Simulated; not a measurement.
# Ba4Sb6I2, r2SCAN: a self-consistent calculation at fixed positions

Program: an electronic-structure code (development build), plane waves with its own PAW datasets. The cell is a known structure type with other elements put in, then strained and with its atoms displaced. It was generated, and needn't be a real material.

## Input

Lengths are in Å, energies in eV and positions fractional. Keys for the starting density, mixing and convergence are left out.

```yaml
crystal:
  lattice:
    - [4.552531, 5.358065, -0.070795]
    - [4.400924, -5.224757, -0.036289]
    - [1.658945, 0.05133, -8.404018]
  atoms:
    - { symbol: Ba, position: [0.387385, 0.113254, 0.698325] }
    - { symbol: Ba, position: [0.884635, 0.605795, 0.790078] }
    - { symbol: Ba, position: [0.605949, 0.895556, 0.286726] }
    - { symbol: Ba, position: [0.098175, 0.375469, 0.213125] }
    - { symbol: Sb, position: [0.162478, 0.069499, 0.03385] }
    - { symbol: Sb, position: [0.916349, 0.828989, 0.475969] }
    - { symbol: Sb, position: [0.826072, 0.914105, 0.969473] }
    - { symbol: Sb, position: [0.073883, 0.189027, 0.537199] }
    - { symbol: Sb, position: [0.801885, 0.217055, 0.744229] }
    - { symbol: Sb, position: [0.215584, 0.800474, 0.240984] }
    - { symbol: I, position: [0.370518, 0.622026, 0.762086] }
    - { symbol: I, position: [0.635532, 0.384771, 0.253939] }
kpoints:
  mp_grid: { grid: [3, 3, 2], shift: [0.0, 0.5, 0.0] }
magnetization:
  spin_polarized: false
scf:
  occupations: { method: gaussian, width: 0.0172 }
  lower_state_search: "off"
hamiltonian:
  pseudopotentials: { kind: paw }
  xc: r2scan
basis:
  ecutwfc: 500
```

## Result

- Free energy: -77908.3005 eV per cell, -6492.3584 eV per atom (its zero depends on the PAW datasets)
- Energy extrapolated to zero smearing: -77908.3005 eV per cell
- Valence electrons: 164
- k-points at the start of the run: 10
- Spin: not polarised

Electrons near each atom are the smooth valence density's integral over a sphere (radii in Å: Ba 1.40, Sb 1.40, I 1.40). The spheres may overlap, only waves up to 11 Å⁻¹ are summed, and the values aren't ionic charges.

| Atom | Electrons |
|---|---|
| Ba 1 | 7.55 |
| Ba 2 | 7.66 |
| Ba 3 | 7.59 |
| Ba 4 | 7.60 |
| Sb 5 | 13.56 |
| Sb 6 | 13.40 |
| Sb 7 | 13.50 |
| Sb 8 | 13.57 |
| Sb 9 | 13.56 |
| Sb 10 | 13.50 |
| I 11 | 15.16 |
| I 12 | 15.18 |

Long-wave Fourier components of the smooth valence density, as its integral over the cell times exp(-iG·r), in electrons:

| h k l | d, Å | Re | Im |
|---|---|---|---|
| 0 0 1 | 8.383 | 0.48 | 0.56 |
| 1 0 0 | 6.840 | 23.5 | 1.61 |
| 0 1 0 | 6.659 | 19.8 | -0.31 |
| 1 0 1 | 5.785 | -9.82 | -0.29 |
| 0 1 1 | 5.649 | 11.9 | 2.16 |
| 1 -1 0 | 5.290 | 14.2 | 1.32 |
| 1 0 -1 | 4.919 | 0.14 | -3.15 |
| 0 1 -1 | 4.866 | -0.54 | 5.71 |
| 1 -1 1 | 4.486 | -20.1 | 0.31 |
| 1 -1 -1 | 4.461 | 21.7 | -1.35 |
| 1 1 0 | 4.380 | 25.0 | -4.69 |
| 1 1 1 | 4.258 | 0.27 | -0.78 |
| 0 0 2 | 4.192 | -25.5 | -2.30 |
| 1 0 2 | 3.868 | 20.5 | -2.95 |

This state isn't known to be the ground state.
